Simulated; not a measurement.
# V4O6, a composed functional: a self-consistent calculation at fixed positions

Program: an electronic-structure code (development build), plane waves with its own PAW datasets. The cell is strained, with displaced atoms. It was generated, and needn't be a real material.

## Input

Lengths are in Å, energies in eV and positions fractional. Keys for the starting density, mixing and convergence are left out.

```yaml
crystal:
  lattice:
    - [5.37490618, 0.01618969, -0.00188974]
    - [3.18600484, 4.31357008, -0.02342873]
    - [3.17637142, 1.58647149, 4.03074903]
  atoms:
    - { symbol: V, position: [0.09799522, 0.10588721, 0.10086076] }
    - { symbol: V, position: [0.37995354, 0.41072475, 0.41834051] }
    - { symbol: V, position: [0.88079699, 0.9182682, 0.91311623] }
    - { symbol: V, position: [0.60233451, 0.58100702, 0.63523598] }
    - { symbol: O, position: [0.68822117, 0.78252891, 0.25983574] }
    - { symbol: O, position: [0.24754089, 0.71104843, 0.81102961] }
    - { symbol: O, position: [0.81089089, 0.26514776, 0.69873289] }
    - { symbol: O, position: [0.31882861, 0.16844168, 0.74363155] }
    - { symbol: O, position: [0.74839527, 0.30632725, 0.20305953] }
    - { symbol: O, position: [0.17165982, 0.75156928, 0.31010436] }
kpoints:
  mp_grid: { grid: [3, 3, 3], shift: [0, 0, 0] }
magnetization:
  spin_polarized: false
scf:
  occupations: { method: fermi_dirac }
hamiltonian:
  pseudopotentials: { kind: paw }
  xc:
    exchange: pbe
    correlation: pbe
    exx: [{ coeff: 0.398, omega: 0.536 }, { coeff: 0.088 }]
basis:
  ecutwfc: 420
```

## Result

The hybrid ran on the mesh above. Its free energy and density were then corrected to a 5×5×5 mesh, by adding the change that a PBE run showed between the two meshes.

- Free energy: -15013.0712 eV per cell, -1501.3071 eV per atom (its zero depends on the PAW datasets)
- Valence electrons: 88
- k-points at the start of the run: 14
- Spin: not polarised

Electrons near each atom are the smooth valence density's integral over a sphere (radii in Å: V 1.40, O 0.95). The spheres may overlap, only waves up to 11 Å⁻¹ are summed, and the values aren't ionic charges.

| Atom | Electrons |
|---|---|
| V 1 | 17.84 |
| V 2 | 18.07 |
| V 3 | 17.83 |
| V 4 | 18.39 |
| O 5 | 6.52 |
| O 6 | 6.64 |
| O 7 | 7.14 |
| O 8 | 6.69 |
| O 9 | 6.62 |
| O 10 | 6.75 |

Long-wave Fourier components of the smooth valence density, as its integral over the cell times exp(-iG·r), in electrons:

| h k l | d, Å | Re | Im |
|---|---|---|---|
| 1 1 1 | 4.580 | 2.80 | -0.33 |
| 0 0 1 | 4.040 | 0.65 | 1.73 |
| 0 1 0 | 4.016 | -0.53 | -0.90 |
| 1 0 0 | 4.003 | 0.45 | 0.47 |
| 1 1 0 | 3.608 | 20.2 | -1.17 |
| 1 0 1 | 3.591 | 17.9 | -1.12 |
| 0 1 1 | 3.559 | 22.0 | -0.29 |
| 1 1 2 | 2.663 | -31.7 | 6.70 |
| 2 1 1 | 2.661 | -31.9 | -1.32 |
| 1 2 1 | 2.656 | -30.5 | 0.50 |
| 0 1 -1 | 2.443 | 20.2 | 1.24 |
| 1 0 -1 | 2.427 | 19.4 | 4.87 |
| 1 -1 0 | 2.411 | 19.0 | 0.12 |
| 2 2 1 | 2.308 | 2.78 | 1.01 |

This state isn't known to be the ground state.
